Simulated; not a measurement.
# BrYO4Sb2, Hartree-Fock: a self-consistent calculation at fixed positions

Program: an electronic-structure code (development build), plane waves with its own PAW datasets. The cell is a known structure type with other elements put in, at an estimated volume. It was generated, and needn't be a real material.

## Input

Lengths are in Å, energies in eV and positions fractional. Keys for the starting density, mixing and convergence are left out.

```yaml
crystal:
  lattice:
    - [3.745839, 0.0, 0.0]
    - [0.0, 3.745839, 0.0]
    - [0.0, 0.0, 8.855209]
  atoms:
    - { symbol: Br, position: [0.0, 0.0, 0.5] }
    - { symbol: "Y", position: [0.0, 0.0, 0.0] }
    - { symbol: O, position: [0.5, 0.0, 0.85] }
    - { symbol: O, position: [0.0, 0.5, 0.85] }
    - { symbol: O, position: [0.5, 0.0, 0.15] }
    - { symbol: O, position: [0.0, 0.5, 0.15] }
    - { symbol: Sb, position: [0.5, 0.5, 0.728] }
    - { symbol: Sb, position: [0.5, 0.5, 0.272] }
kpoints:
  mp_grid: { grid: [3, 3, 1], shift: [0, 0, 0] }
magnetization:
  spin_polarized: false
scf:
  occupations: { method: fermi_dirac }
hamiltonian:
  pseudopotentials: { kind: paw }
  xc: hf
basis:
  ecutwfc: 420
```

## Result

The hybrid ran on the mesh above. Its free energy and density were then corrected to a 5×5×2 mesh, by adding the change that a PBE run showed between the two meshes.

- Free energy: -21639.2864 eV per cell, -2704.9108 eV per atom (its zero depends on the PAW datasets)
- Valence electrons: 72
- k-points at the start of the run: 3
- Spin: not polarised

Electrons near each atom are the smooth valence density's integral over a sphere (radii in Å: Br 1.40, Y 1.40, O 0.95, Sb 1.40). The spheres may overlap, only waves up to 11 Å⁻¹ are summed, and the values aren't ionic charges.

| Atom | Electrons |
|---|---|
| Br 1 | 6.23 |
| Y 2 | 8.95 |
| O 3 | 5.90 |
| O 4 | 5.90 |
| O 5 | 5.90 |
| O 6 | 5.90 |
| Sb 7 | 12.85 |
| Sb 8 | 12.85 |

Long-wave Fourier components of the smooth valence density, as the integral over the cell of the density times exp(-iG·r), in electrons:

| h k l | d, Å | Re | Im |
|---|---|---|---|
| 0 0 1 | 8.855 | 13.3 | 0.00 |
| 0 0 2 | 4.428 | -15.8 | 0.00 |
| 0 1 0 | 3.746 | -9.69 | 0.00 |
| 1 0 0 | 3.746 | -9.69 | 0.00 |
| 0 1 1 | 3.450 | 5.31 | 0.00 |
| 0 1 -1 | 3.450 | 5.31 | 0.00 |
| 1 0 1 | 3.450 | 5.31 | 0.00 |
| 1 0 -1 | 3.450 | 5.31 | 0.00 |
| 0 0 3 | 2.952 | -8.02 | 0.00 |
| 0 1 2 | 2.860 | 23.7 | 0.00 |
| 0 1 -2 | 2.860 | 23.7 | 0.00 |
| 1 0 2 | 2.860 | 23.7 | 0.00 |
| 1 0 -2 | 2.860 | 23.7 | 0.00 |
| 1 1 0 | 2.649 | 5.54 | 0.00 |

This state isn't known to be the ground state.
